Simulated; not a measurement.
# Cr2O8Cd2, PBEsol with spin-orbit coupling: a self-consistent calculation at fixed positions

Program: an electronic-structure code (development build), plane waves with its own PAW datasets. The cell is a known structure type with other elements put in, then strained and with its atoms displaced. It was generated, and needn't be a real material.

## Input

Lengths are in Å, energies in eV and positions fractional. Keys for the starting density, mixing and convergence are left out.

```yaml
crystal:
  lattice:
    - [3.007994, 4.510463, -7.3e-05]
    - [3.058328, -4.544608, -0.020211]
    - [0.021774, -0.014665, -6.522122]
  atoms:
    - { symbol: Cr, position: [0.005648, 0.032269, 0.023487] }
    - { symbol: Cr, position: [0.018183, 0.016589, 0.48361] }
    - { symbol: O, position: [0.249778, 0.733326, 0.998315] }
    - { symbol: O, position: [0.760778, 0.247784, 0.502683] }
    - { symbol: O, position: [0.761999, 0.271884, 0.007948] }
    - { symbol: O, position: [0.25532, 0.766306, 0.544598] }
    - { symbol: O, position: [0.721919, 0.770718, 0.755465] }
    - { symbol: O, position: [0.279228, 0.230031, 0.251545] }
    - { symbol: O, position: [0.778162, 0.716557, 0.256935] }
    - { symbol: O, position: [0.219651, 0.266056, 0.741673] }
    - { symbol: Cd, position: [0.328985, 0.636107, 0.770631] }
    - { symbol: Cd, position: [0.668823, 0.359442, 0.247022] }
kpoints:
  mp_grid: { grid: [4, 4, 3], shift: [0.0, 0.5, 0.0] }
magnetization:
  noncollinear: true
  spin_orbit: true
scf:
  occupations: { method: methfessel_paxton, width: 0.1488 }
hamiltonian:
  pseudopotentials: { kind: paw_fr }
  xc: pbesol
basis:
  ecutwfc: 420
```

## Result

- Free energy: -27533.5268 eV per cell, -2294.4606 eV per atom (its zero depends on the PAW datasets)
- Energy extrapolated to zero smearing: -27533.5283 eV per cell
- Valence electrons: 116
- k-points at the start of the run: 24
- Spin: spinor wavefunctions, with every site's spin moment under 0.01 μB

Electrons near each atom are the smooth valence density's integral over a sphere (radii in Å: Cr 1.40, O 0.95, Cd 1.40). The spheres may overlap, only waves up to 11 Å⁻¹ are summed, and the values aren't ionic charges.

| Atom | Electrons |
|---|---|
| Cr 1 | 12.75 |
| Cr 2 | 12.84 |
| O 3 | 5.62 |
| O 4 | 5.44 |
| O 5 | 5.55 |
| O 6 | 5.57 |
| O 7 | 5.43 |
| O 8 | 5.55 |
| O 9 | 5.56 |
| O 10 | 5.53 |
| Cd 11 | 20.52 |
| Cd 12 | 20.18 |

Long-wave Fourier components of the smooth valence density, as the integral over the cell of the density times exp(-iG·r), in electrons:

| h k l | d, Å | Re | Im |
|---|---|---|---|
| 0 0 1 | 6.522 | 2.38 | -1.78 |
| 0 1 0 | 5.066 | 0.21 | -3.96 |
| 1 0 0 | 5.014 | 7.51 | -1.74 |
| 1 -1 0 | 4.527 | 9.34 | 1.62 |
| 0 1 1 | 4.016 | -29.1 | -1.31 |
| 0 1 -1 | 3.985 | 22.2 | 2.91 |
| 1 0 1 | 3.981 | 27.4 | -2.97 |
| 1 0 -1 | 3.969 | -29.3 | 1.74 |
| 1 -1 -1 | 3.727 | 32.3 | 6.96 |
| 1 -1 1 | 3.711 | -35.2 | 0.16 |
| 0 0 2 | 3.261 | -9.77 | -0.42 |
| 1 1 0 | 3.033 | 43.9 | -5.46 |
| 1 1 1 | 2.757 | -2.53 | -0.81 |
| 0 1 2 | 2.752 | 29.5 | -5.13 |

A later search on this cell and these settings reached a lower state, so the state above isn't the ground state.
